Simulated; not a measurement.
# NEr3In, PBE: a self-consistent calculation at fixed positions

Program: an electronic-structure code (development build), plane waves with its own PAW datasets. The cell matches entry 1533901 of the Crystallography Open Database, at 1.023 times its volume per atom.

## Input

Lengths are in Å, energies in eV and positions fractional. Keys for the starting density, mixing and convergence are left out.

```yaml
crystal:
  lattice:
    - [4.772043, 0.0, 0.0]
    - [0.0, 4.772043, 0.0]
    - [0.0, 0.0, 4.772043]
  atoms:
    - { symbol: "N", position: [0.5, 0.5, 0.5] }
    - { symbol: Er, position: [0.5, 0.5, 0.0] }
    - { symbol: Er, position: [0.0, 0.5, 0.5] }
    - { symbol: Er, position: [0.5, 0.0, 0.5] }
    - { symbol: In, position: [0.0, 0.0, 0.0] }
kpoints:
  mp_grid: { grid: [4, 4, 4], shift: [0.5, 0.5, 0.5] }
magnetization:
  spin_polarized: false
scf:
  occupations: { method: fermi_dirac }
  lower_state_search: "off"
hamiltonian:
  pseudopotentials: { kind: paw }
  xc: pbe
basis:
  ecutwfc: 420
```

## Result

- Free energy: -42244.3640 eV per cell, -8448.8728 eV per atom (its zero depends on the PAW datasets)
- Energy extrapolated to zero smearing: -42243.5554 eV per cell
- Valence electrons: 84
- k-points at the start of the run: 4
- Spin: not polarised

Electrons near each atom are the smooth valence density's integral over a sphere (radii in Å: N 1.02, Er 1.40, In 1.40). The spheres may overlap, only waves up to 11 Å⁻¹ are summed, and the values aren't ionic charges.

| Atom | Electrons |
|---|---|
| N 1 | 4.86 |
| Er 2 | 20.09 |
| Er 3 | 20.09 |
| Er 4 | 20.09 |
| In 5 | 11.57 |

Long-wave Fourier components of the smooth valence density, as its integral over the cell times exp(-iG·r), in electrons:

| h k l | d, Å | Re | Im |
|---|---|---|---|
| 0 0 1 | 4.772 | -12.3 | 0.00 |
| 0 1 0 | 4.772 | -12.3 | 0.00 |
| 1 0 0 | 4.772 | -12.3 | 0.00 |
| 0 1 1 | 3.374 | -3.41 | 0.00 |
| 0 1 -1 | 3.374 | -3.41 | 0.00 |
| 1 0 1 | 3.374 | -3.41 | 0.00 |
| 1 0 -1 | 3.374 | -3.41 | 0.00 |
| 1 1 0 | 3.374 | -3.41 | 0.00 |
| 1 -1 0 | 3.374 | -3.41 | 0.00 |
| 1 1 1 | 2.755 | 44.9 | 0.00 |
| 1 1 -1 | 2.755 | 44.9 | 0.00 |
| 1 -1 1 | 2.755 | 44.9 | 0.00 |
| 1 -1 -1 | 2.755 | 44.9 | 0.00 |
| 0 0 2 | 2.386 | 45.5 | 0.00 |

This state isn't known to be the ground state.
